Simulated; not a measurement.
# Co2, LDA with spin-orbit coupling: a self-consistent calculation at fixed positions

Program: an electronic-structure code (development build), plane waves with its own PAW datasets. The cell is a known structure type with other elements put in, at an estimated volume. It was generated, and needn't be a real material.

## Input

Lengths are in Å, energies in eV and positions fractional. Keys for the starting density, mixing and convergence are left out.

```yaml
crystal:
  lattice:
    - [2.528629, 0.0, 0.0]
    - [-1.26431, 2.18986, 0.0]
    - [0.0, 0.0, 4.00415]
  atoms:
    - { symbol: Co, position: [0.33333, 0.66667, 0.25], spin: 2.75, spin_axis: [0.0, 0.0, 1.0] }
    - { symbol: Co, position: [0.66666, 0.33333, 0.75], spin: 2.75, spin_axis: [1.0, 0.0, 0.0] }
kpoints:
  mp_grid: { grid: [8, 8, 5], shift: [0.0, 0.0, 0.0] }
magnetization:
  noncollinear: true
  spin_orbit: true
scf:
  occupations: { method: fermi_dirac }
hamiltonian:
  pseudopotentials: { kind: paw_fr }
  xc: lda
basis:
  ecutwfc: 420
```

## Result

The moments were held by a constraint that the input above leaves out: spin_locking {"lock_directions": true}.

- Free energy: -10125.6530 eV per cell, -5062.8265 eV per atom (its zero depends on the PAW datasets)
- Energy extrapolated to zero smearing: -10125.5864 eV per cell
- Valence electrons: 34
- k-points at the start of the run: 320
- Spin: spinor wavefunctions
- Total spin moment of the cell: about (1.3, 0.0, 1.3) μB

Electrons near each atom are the smooth valence density's integral over a sphere (radii in Å: Co 1.39). The spheres may overlap, only waves up to 11 Å⁻¹ are summed, and the values aren't ionic charges. The spin moments are the program's own, under a smooth weight round each atom that overlaps its neighbours', so an atom can show some of a neighbour's spin and they needn't add up to the total.

| Atom | Electrons | Spin moment (x, y, z), μB |
|---|---|---|
| Co 1 | 17.05 | 0.01, 0.00, 1.26 |
| Co 2 | 17.05 | 1.26, 0.00, 0.01 |

Long-wave Fourier components of the smooth valence density, as its integral over the cell times exp(-iG·r), in electrons:

| h k l | d, Å | Re | Im |
|---|---|---|---|
| 0 1 0 | 2.190 | -10.2 | 0.00 |
| 1 0 0 | 2.190 | -10.2 | 0.00 |
| 1 -1 0 | 2.190 | -10.2 | 0.00 |
| 0 0 2 | 2.002 | -19.0 | 0.00 |
| 0 1 1 | 1.921 | 15.9 | 0.00 |
| 0 1 -1 | 1.921 | -15.9 | 0.00 |
| 1 0 1 | 1.921 | -15.9 | 0.00 |
| 1 0 -1 | 1.921 | 15.9 | 0.00 |
| 1 -1 1 | 1.921 | 15.9 | 0.00 |
| 1 -1 -1 | 1.921 | -15.9 | 0.00 |
| 0 1 2 | 1.478 | 6.93 | 0.00 |
| 0 1 -2 | 1.478 | 6.93 | 0.00 |
| 1 0 2 | 1.478 | 6.93 | 0.00 |
| 1 0 -2 | 1.478 | 6.93 | 0.00 |
